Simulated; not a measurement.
# Co3Ga2Tb, a composed functional: a self-consistent calculation at fixed positions

Program: an electronic-structure code (development build), plane waves with its own PAW datasets. The cell is a crystal's, with a point defect. It was generated, and needn't be a real material.

## Input

Lengths are in Å, energies in eV and positions fractional. Keys for the starting density, mixing and convergence are left out.

```yaml
crystal:
  lattice:
    - [4.270781, 7.681314, -0.002791]
    - [-4.405336, 7.758999, -0.022615]
    - [0.009139, -0.006762, 4.193195]
  atoms:
    - { symbol: Co, position: [0.514293, 0.497018, 0.415329] }
    - { symbol: Ga, position: [0.463857, 0.042129, 0.466809] }
    - { symbol: Co, position: [0.041538, 0.448993, 0.524362] }
    - { symbol: Tb, position: [0.03493, 0.974084, 0.045971] }
    - { symbol: Co, position: [0.361537, 0.333603, 0.919791] }
    - { symbol: Ga, position: [0.648621, 0.707138, 0.951699] }
kpoints:
  mp_grid: { grid: [3, 3, 4], shift: [0.5, 0.0, 0.0] }
magnetization:
  spin_polarized: false
scf:
  occupations: { method: fermi_dirac }
  lower_state_search: standard
hamiltonian:
  pseudopotentials: { kind: paw }
  xc: { exchange: r2scan, correlation: pbe }
basis:
  ecutwfc: 500
```

## Result

- Free energy: -32903.2741 eV per cell, -5483.8790 eV per atom (its zero depends on the PAW datasets)
- Energy extrapolated to zero smearing: -32902.8427 eV per cell
- Valence electrons: 96
- k-points at the start of the run: 19
- Spin: not polarised

Electrons near each atom are the smooth valence density's integral over a sphere (radii in Å: Co 1.39, Ga 1.40, Tb 1.40). The spheres may overlap, only waves up to 11 Å⁻¹ are summed, and the values aren't ionic charges.

| Atom | Electrons |
|---|---|
| Co 1 | 15.75 |
| Ga 2 | 11.50 |
| Co 3 | 15.73 |
| Tb 4 | 16.57 |
| Co 5 | 15.82 |
| Ga 6 | 11.46 |

Long-wave Fourier components of the smooth valence density, as its integral over the cell times exp(-iG·r), in electrons:

| h k l | d, Å | Re | Im |
|---|---|---|---|
| 1 1 0 | 7.719 | -8.07 | 3.04 |
| 0 1 0 | 7.620 | -14.3 | -8.11 |
| 1 0 0 | 7.506 | -13.3 | -11.8 |
| 1 2 0 | 4.461 | 27.4 | 4.16 |
| 2 1 0 | 4.392 | 20.1 | -2.04 |
| 1 -1 0 | 4.338 | 30.4 | -2.63 |
| 0 0 1 | 4.193 | -1.00 | -1.07 |
| 2 2 0 | 3.860 | 38.2 | -1.72 |
| 0 2 0 | 3.810 | 30.9 | 15.0 |
| 2 0 0 | 3.753 | 41.4 | -6.70 |
| 1 1 -1 | 3.690 | 18.4 | 19.2 |
| 0 1 -1 | 3.682 | 15.5 | 12.6 |
| 1 1 1 | 3.680 | 9.49 | -10.4 |
| 0 1 1 | 3.665 | 22.5 | 2.97 |

This state isn't known to be the ground state.
